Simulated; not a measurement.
# Fe2C2O6, r2SCAN +U: a self-consistent calculation at fixed positions

Program: an electronic-structure code (development build), plane waves with its own PAW datasets. The cell matches entry 9014204 of the Crystallography Open Database, at 1.013 times its volume per atom.

## Input

Lengths are in Å, energies in eV and positions fractional. Keys for the starting density, mixing and convergence are left out.

```yaml
crystal:
  lattice:
    - [2.18857163, 1.2635762, 4.22514851]
    - [-2.18857163, 1.2635762, 4.22514851]
    - [0.0, -2.52714235, 4.22514851]
  atoms:
    - { symbol: Fe, position: [0.0, 0.0, 0.0] }
    - { symbol: Fe, position: [0.5, 0.5, 0.5] }
    - { symbol: C, position: [0.25, 0.25, 0.25] }
    - { symbol: C, position: [0.75, 0.75, 0.75] }
    - { symbol: O, position: [0.5401, 0.9599, 0.25] }
    - { symbol: O, position: [0.25, 0.5401, 0.9599] }
    - { symbol: O, position: [0.9599, 0.25, 0.5401] }
    - { symbol: O, position: [0.4599, 0.0401, 0.75] }
    - { symbol: O, position: [0.75, 0.4599, 0.0401] }
    - { symbol: O, position: [0.0401, 0.75, 0.4599] }
kpoints:
  mp_grid: { grid: [5, 5, 5], shift: [0.0, 0.0, 0.0] }
magnetization:
  spin_polarized: false
scf:
  occupations: { method: fermi_dirac }
  lower_state_search: "off"
hamiltonian:
  pseudopotentials: { kind: paw }
  xc: r2scan
  hubbard:
    projectors: all-electron-ortho-atomic
    sites: [{ species: Fe, l: d, u_eff: 6.8 }]
basis:
  ecutwfc: 500
```

## Result

- Free energy: -12877.1350 eV per cell, -1287.7135 eV per atom (its zero depends on the PAW datasets)
- Energy extrapolated to zero smearing: -12877.1350 eV per cell
- Valence electrons: 76
- k-points at the start of the run: 19
- Spin: not polarised

Electrons near each atom are the smooth valence density's integral over a sphere (radii in Å: Fe 1.40, C 1.06, O 0.95). The spheres may overlap, only waves up to 11 Å⁻¹ are summed, and the values aren't ionic charges.

| Atom | Electrons |
|---|---|
| Fe 1 | 17.32 |
| Fe 2 | 17.32 |
| C 3 | 6.18 |
| C 4 | 6.18 |
| O 5 | 6.17 |
| O 6 | 6.17 |
| O 7 | 6.17 |
| O 8 | 6.17 |
| O 9 | 6.17 |
| O 10 | 6.17 |

Eigenvalues of the Hubbard occupation matrices (for one spin):

- Fe 1 3d: 0.15 0.15 0.99 0.99 0.99
- Fe 2 3d: 0.15 0.15 0.99 0.99 0.99

Long-wave Fourier components of the smooth valence density, as its integral over the cell times exp(-iG·r), in electrons:

| h k l | d, Å | Re | Im |
|---|---|---|---|
| 1 1 0 | 3.253 | 14.8 | 0.00 |
| 0 1 1 | 3.253 | 14.8 | 0.00 |
| 1 0 1 | 3.253 | 14.8 | 0.00 |
| 1 2 1 | 2.431 | 26.9 | 0.00 |
| 2 1 1 | 2.431 | 26.9 | 0.00 |
| 1 1 2 | 2.431 | 26.9 | 0.00 |
| 0 1 -1 | 2.189 | 11.5 | 0.00 |
| 1 0 -1 | 2.189 | 11.5 | 0.00 |
| 1 -1 0 | 2.189 | 11.5 | 0.00 |
| 2 2 2 | 2.113 | -4.40 | 0.00 |
| 1 2 0 | 1.943 | -14.3 | 0.00 |
| 2 1 0 | 1.943 | 14.3 | 0.00 |
| 0 2 1 | 1.943 | 14.3 | 0.00 |
| 2 0 1 | 1.943 | -14.3 | 0.00 |

This state isn't known to be the ground state.
